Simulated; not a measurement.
# K2O2Pt, a composed functional: a self-consistent calculation at fixed positions

Program: an electronic-structure code (development build), plane waves with its own PAW datasets. The cell is a known structure type with other elements put in, at an estimated volume. It was generated, and needn't be a real material.

## Input

Lengths are in Å, energies in eV and positions fractional. Keys for the starting density, mixing and convergence are left out.

```yaml
crystal:
  lattice:
    - [0.0, 3.514376, 0.0]
    - [5.166211, 0.0, 0.0]
    - [2.583105, 1.757188, -5.401705]
  atoms:
    - { symbol: K, position: [0.32, 0.32, 0.36] }
    - { symbol: K, position: [0.68, 0.68, 0.64] }
    - { symbol: O, position: [0.36, 0.86, 0.28] }
    - { symbol: O, position: [0.64, 0.14, 0.72] }
    - { symbol: Pt, position: [0.0, 0.0, 0.0] }
kpoints:
  mp_grid: { grid: [4, 3, 2], shift: [0, 0, 0] }
magnetization:
  spin_polarized: false
scf:
  occupations: { method: fermi_dirac }
hamiltonian:
  pseudopotentials: { kind: paw }
  xc: { exchange: pbe, correlation: pbe, exx: { coeff: 0.157 } }
basis:
  ecutwfc: 420
```

## Result

The hybrid ran on the mesh above. Its free energy and density were then corrected to a 5×4×4 mesh, by adding the change that a PBE run showed between the two meshes.

- Free energy: -16733.1134 eV per cell, -3346.6227 eV per atom (its zero depends on the PAW datasets)
- Valence electrons: 48
- k-points at the start of the run: 14
- Spin: not polarised

Electrons near each atom are the smooth valence density's integral over a sphere (radii in Å: K 1.40, O 0.95, Pt 1.40). The spheres may overlap, only waves up to 11 Å⁻¹ are summed, and the values aren't ionic charges.

| Atom | Electrons |
|---|---|
| K 1 | 7.91 |
| K 2 | 7.91 |
| O 3 | 5.51 |
| O 4 | 5.51 |
| Pt 5 | 16.58 |

Long-wave Fourier components of the smooth valence density, as its integral over the cell times exp(-iG·r), in electrons:

| h k l | d, Å | Re | Im |
|---|---|---|---|
| 0 0 1 | 5.402 | 3.84 | 0.00 |
| 0 1 0 | 4.661 | 15.6 | 0.00 |
| 0 1 1 | 4.661 | 15.6 | 0.00 |
| 1 0 0 | 3.342 | 1.00 | 0.00 |
| 1 0 1 | 3.342 | 1.00 | 0.00 |
| 0 1 2 | 2.954 | 12.5 | 0.00 |
| 0 1 -1 | 2.954 | 12.5 | 0.00 |
| 1 1 1 | 2.906 | 11.6 | 0.00 |
| 1 -1 0 | 2.906 | 11.6 | 0.00 |
| 0 0 2 | 2.701 | 0.34 | 0.00 |
| 0 2 1 | 2.583 | 25.4 | 0.00 |
| 1 1 0 | 2.559 | 5.26 | 0.00 |
| 1 1 2 | 2.559 | 5.26 | 0.00 |
| 1 -1 1 | 2.559 | 5.26 | 0.00 |

This state isn't known to be the ground state.
